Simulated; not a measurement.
# O4Li2Cr2, PBE: a self-consistent calculation at fixed positions

Program: an electronic-structure code (development build), plane waves with its own PAW datasets. The cell is strained, with displaced atoms. It was generated, and needn't be a real material.

## Input

Lengths are in Å, energies in eV and positions fractional. Keys for the starting density, mixing and convergence are left out.

```yaml
crystal:
  lattice:
    - [4.438587, 2.573482, 0.064723]
    - [-1.463116, 2.545054, -0.007723]
    - [1.539593, 0.877722, 4.958768]
  atoms:
    - { symbol: O, position: [0.295992, 0.516417, 0.723946] }
    - { symbol: O, position: [0.773775, 0.048734, 0.724012] }
    - { symbol: O, position: [0.245802, 0.947965, 0.269034] }
    - { symbol: O, position: [0.729987, 0.495373, 0.27545] }
    - { symbol: Li, position: [0.995093, 0.976048, 0.997669] }
    - { symbol: Li, position: [0.492218, 0.520318, 0.015245] }
    - { symbol: Cr, position: [0.988826, 0.505662, 0.498526] }
    - { symbol: Cr, position: [0.48925, 0.015585, 0.491928] }
kpoints:
  mp_grid: { grid: [4, 6, 4], shift: [0.5, 0.5, 0.0] }
magnetization:
  spin_polarized: false
scf:
  occupations: { method: fermi_dirac }
  lower_state_search: "off"
hamiltonian:
  pseudopotentials: { kind: paw }
  xc: pbe
basis:
  ecutwfc: 420
```

## Result

- Free energy: -9438.4384 eV per cell, -1179.8048 eV per atom (its zero depends on the PAW datasets)
- Energy extrapolated to zero smearing: -9438.2898 eV per cell
- Valence electrons: 58
- k-points at the start of the run: 48
- Spin: not polarised

Electrons near each atom are the smooth valence density's integral over a sphere (radii in Å: O 0.95, Li 1.40, Cr 1.40). The spheres may overlap, only waves up to 11 Å⁻¹ are summed, and the values aren't ionic charges.

| Atom | Electrons |
|---|---|
| O 1 | 5.69 |
| O 2 | 5.69 |
| O 3 | 5.70 |
| O 4 | 5.71 |
| Li 5 | 3.03 |
| Li 6 | 3.30 |
| Cr 7 | 13.97 |
| Cr 8 | 14.15 |

Long-wave Fourier components of the smooth valence density, as the integral over the cell of the density times exp(-iG·r), in electrons:

| h k l | d, Å | Re | Im |
|---|---|---|---|
| 0 0 1 | 4.936 | -22.0 | -0.93 |
| 1 0 0 | 4.810 | -1.28 | 0.10 |
| 1 0 1 | 4.267 | -0.09 | 0.22 |
| 1 0 -1 | 2.967 | 0.37 | -0.68 |
| 0 1 0 | 2.936 | -0.48 | 0.37 |
| 1 0 2 | 2.593 | 0.72 | -0.28 |
| 2 0 1 | 2.538 | -15.1 | -2.27 |
| 0 1 -1 | 2.529 | -1.64 | 1.11 |
| 0 1 1 | 2.517 | 2.14 | 0.86 |
| 1 1 0 | 2.512 | -7.87 | -0.28 |
| 1 -1 0 | 2.500 | -13.5 | -2.03 |
| 0 0 2 | 2.468 | 4.68 | 0.34 |
| 1 1 1 | 2.419 | 4.46 | 1.66 |
| 1 -1 1 | 2.418 | 4.39 | 3.29 |

This state isn't known to be the ground state. Spin polarisation was switched off, and a magnetic state may lie much lower.
